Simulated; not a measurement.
# BaNbO3, PBE0: a self-consistent calculation at fixed positions

Program: an electronic-structure code (development build), plane waves with its own PAW datasets. The cell is strained, with displaced atoms. It was generated, and needn't be a real material.

## Input

Lengths are in Å, energies in eV and positions fractional. Keys for the starting density, mixing and convergence are left out.

```yaml
crystal:
  lattice:
    - [3.927766, -0.03384, 0.024647]
    - [-0.03384, 3.959034, 0.086798]
    - [0.024647, 0.086798, 3.991262]
  atoms:
    - { symbol: Ba, position: [0.515045, 0.488815, 0.547551] }
    - { symbol: Nb, position: [0.993071, 0.02111, 0.939169] }
    - { symbol: O, position: [0.003841, 0.982488, 0.496144] }
    - { symbol: O, position: [0.478176, 0.03792, 0.037026] }
    - { symbol: O, position: [0.038225, 0.494059, 0.033512] }
kpoints:
  mp_grid: { grid: [3, 3, 3], shift: [0, 0, 0] }
magnetization:
  spin_polarized: false
scf:
  occupations: { method: fermi_dirac, width: 0.0104 }
hamiltonian:
  pseudopotentials: { kind: paw }
  xc: pbe0
basis:
  ecutwfc: 420
```

## Result

The hybrid ran on the mesh above. Its free energy and density were then corrected to a 5×5×5 mesh, by adding the change that a PBE run showed between the two meshes.

- Free energy: -12213.9959 eV per cell, -2442.7992 eV per atom (its zero depends on the PAW datasets)
- Valence electrons: 41
- k-points at the start of the run: 14
- Spin: not polarised

Electrons near each atom are the smooth valence density's integral over a sphere (radii in Å: Ba 1.40, Nb 1.40, O 0.95). The spheres may overlap, only waves up to 11 Å⁻¹ are summed, and the values aren't ionic charges.

| Atom | Electrons |
|---|---|
| Ba 1 | 7.52 |
| Nb 2 | 12.47 |
| O 3 | 5.90 |
| O 4 | 5.84 |
| O 5 | 5.83 |

Long-wave Fourier components of the smooth valence density, as the integral over the cell of the density times exp(-iG·r), in electrons:

| h k l | d, Å | Re | Im |
|---|---|---|---|
| 0 0 1 | 3.988 | 7.98 | 2.38 |
| 0 1 0 | 3.956 | 8.22 | -2.36 |
| 1 0 0 | 3.927 | 8.36 | -1.20 |
| 0 1 1 | 2.872 | 4.56 | -0.94 |
| 1 0 1 | 2.817 | 3.73 | -0.02 |
| 1 -1 0 | 2.812 | 5.16 | -0.39 |
| 1 0 -1 | 2.780 | 4.65 | -2.97 |
| 1 1 0 | 2.763 | 4.75 | 1.04 |
| 0 1 -1 | 2.749 | 3.77 | -3.44 |
| 1 -1 -1 | 2.322 | -7.40 | -2.55 |
| 1 1 1 | 2.315 | -7.56 | 4.28 |
| 1 -1 1 | 2.275 | -7.88 | 4.84 |
| 1 1 -1 | 2.230 | -8.02 | -3.24 |
| 0 0 2 | 1.994 | 12.1 | -0.37 |

This state isn't known to be the ground state.
